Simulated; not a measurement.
# HgK4P2, r2SCAN: a self-consistent calculation at fixed positions

Program: an electronic-structure code (development build), plane waves with its own PAW datasets. The cell is a crystal's, with a point defect. It was generated, and needn't be a real material.

## Input

Lengths are in Å, energies in eV and positions fractional. Keys for the starting density, mixing and convergence are left out.

```yaml
crystal:
  lattice:
    - [2.782049, 4.901438, 0.014016]
    - [-2.810271, 4.917731, 0.016252]
    - [0.005861, -3.245342, 8.857039]
  atoms:
    - { symbol: Hg, position: [0.395721, 0.359127, 0.149123] }
    - { symbol: K, position: [0.619082, 0.601814, 0.83871] }
    - { symbol: K, position: [0.989161, 0.997166, 0.99307] }
    - { symbol: P, position: [0.098305, 0.085588, 0.271352] }
    - { symbol: P, position: [0.916649, 0.893992, 0.728295] }
    - { symbol: K, position: [0.227496, 0.219696, 0.628912] }
    - { symbol: K, position: [0.778758, 0.796351, 0.391049] }
kpoints:
  mp_grid: { grid: [4, 4, 2], shift: [0.0, 0.0, 0.5] }
magnetization:
  spin_polarized: false
scf:
  occupations: { method: fermi_dirac }
  lower_state_search: "off"
hamiltonian:
  pseudopotentials: { kind: paw }
  xc: r2scan
total_charge: 1
basis:
  ecutwfc: 500
```

## Result

- Free energy: -21519.1996 eV per cell, -3074.1714 eV per atom (its zero depends on the PAW datasets)
- Energy extrapolated to zero smearing: -21519.1389 eV per cell
- Valence electrons: 65
- k-points at the start of the run: 16
- Spin: not polarised

Electrons near each atom are the smooth valence density's integral over a sphere (radii in Å: Hg 1.40, K 1.40, P 1.39). The spheres may overlap, only waves up to 11 Å⁻¹ are summed, and the values aren't ionic charges.

| Atom | Electrons |
|---|---|
| Hg 1 | 18.44 |
| K 2 | 7.81 |
| K 3 | 8.14 |
| P 4 | 4.09 |
| P 5 | 4.30 |
| K 6 | 7.83 |
| K 7 | 7.82 |

Long-wave Fourier components of the smooth valence density, as its integral over the cell times exp(-iG·r), in electrons:

| h k l | d, Å | Re | Im |
|---|---|---|---|
| 0 0 1 | 8.867 | 10.4 | -7.08 |
| 1 1 -1 | 4.823 | 0.58 | 5.91 |
| 0 1 0 | 4.795 | 0.05 | -8.32 |
| 1 0 0 | 4.771 | -3.06 | -5.24 |
| 1 1 0 | 4.615 | -1.27 | 11.2 |
| 0 1 -1 | 4.569 | 3.13 | -9.22 |
| 1 0 -1 | 4.551 | 0.60 | -10.1 |
| 0 0 2 | 4.434 | -6.80 | -8.97 |
| 1 1 -2 | 3.938 | -13.9 | -2.26 |
| 0 1 1 | 3.937 | -12.5 | -1.97 |
| 1 0 1 | 3.922 | -11.1 | 2.88 |
| 1 1 1 | 3.619 | 29.0 | 5.32 |
| 0 1 -2 | 3.586 | 30.9 | -2.61 |
| 1 0 -2 | 3.579 | 29.5 | -4.89 |

This state isn't known to be the ground state.
